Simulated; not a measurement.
# Si4Ce2Mn2, PBE: a self-consistent calculation at fixed positions

Program: an electronic-structure code (development build), plane waves with its own PAW datasets. The cell is strained, with displaced atoms. It was generated, and needn't be a real material.

## Input

Lengths are in Å, energies in eV and positions fractional. Keys for the starting density, mixing and convergence are left out.

```yaml
crystal:
  lattice:
    - [4.063002, -0.020895, -0.000892]
    - [2.07603, -8.750734, 0.023848]
    - [0.000875, 0.011187, -4.051394]
  atoms:
    - { symbol: Si, position: [0.466234, 0.073673, 0.773359] }
    - { symbol: Si, position: [0.554893, 0.928474, 0.265688] }
    - { symbol: Ce, position: [0.108976, 0.791604, 0.753133], spin: 1.0 }
    - { symbol: Ce, position: [0.892928, 0.194672, 0.247116], spin: -1.0 }
    - { symbol: Si, position: [0.320628, 0.355792, 0.727862] }
    - { symbol: Si, position: [0.728608, 0.634323, 0.28353] }
    - { symbol: Mn, position: [0.763814, 0.512772, 0.73136], spin: 4.5 }
    - { symbol: Mn, position: [0.225877, 0.50916, 0.228578], spin: -4.5 }
kpoints:
  mp_grid: { grid: [5, 2, 5], shift: [0.0, 0.5, 0.0] }
magnetization:
  spin_polarized: true
scf:
  occupations: { method: cold, width: 0.2302 }
hamiltonian:
  pseudopotentials: { kind: paw }
  xc: pbe
basis:
  ecutwfc: 420
```

## Result

- Free energy: -23496.0231 eV per cell, -2937.0029 eV per atom (its zero depends on the PAW datasets)
- Energy extrapolated to zero smearing: -23495.9959 eV per cell
- Valence electrons: 70
- k-points at the start of the run: 25
- Spin: collinear
- Total spin moment of the cell: about -2.7 μB

Electrons near each atom are the smooth valence density's integral over a sphere (radii in Å: Si 1.40, Ce 1.40, Mn 1.40). The spheres may overlap, only waves up to 11 Å⁻¹ are summed, and the values aren't ionic charges. The spin moments are the program's own, from other spheres that don't overlap.

| Atom | Electrons | Spin moment, μB |
|---|---|---|
| Si 1 | 3.56 | 0.00 |
| Si 2 | 3.53 | 0.00 |
| Ce 3 | 9.36 | 0.36 |
| Ce 4 | 9.36 | 0.34 |
| Si 5 | 3.61 | 0.05 |
| Si 6 | 4.10 | 0.04 |
| Mn 7 | 14.85 | -1.60 |
| Mn 8 | 14.85 | -1.62 |

Long-wave Fourier components of the smooth valence density, as its integral over the cell times exp(-iG·r), in electrons:

| h k l | d, Å | Re | Im |
|---|---|---|---|
| 0 1 0 | 8.740 | -20.4 | 2.07 |
| 0 2 0 | 4.370 | 14.6 | -4.62 |
| 0 0 1 | 4.051 | -0.16 | 0.02 |
| 1 1 0 | 3.966 | 2.02 | 1.09 |
| 1 0 0 | 3.948 | 8.53 | 0.48 |
| 0 1 -1 | 3.683 | 8.19 | 0.15 |
| 0 1 1 | 3.668 | -7.44 | -0.76 |
| 1 2 0 | 3.349 | 0.78 | -0.66 |
| 1 -1 0 | 3.317 | -5.81 | -0.47 |
| 0 2 -1 | 2.979 | 5.15 | 0.59 |
| 0 2 1 | 2.963 | -4.84 | -0.77 |
| 0 3 0 | 2.913 | -24.5 | 3.51 |
| 1 1 -1 | 2.835 | -13.2 | 3.27 |
| 1 1 1 | 2.833 | 13.9 | 1.96 |

This state isn't known to be the ground state. An open f shell has many self-consistent states, and a run often ends in a higher one.
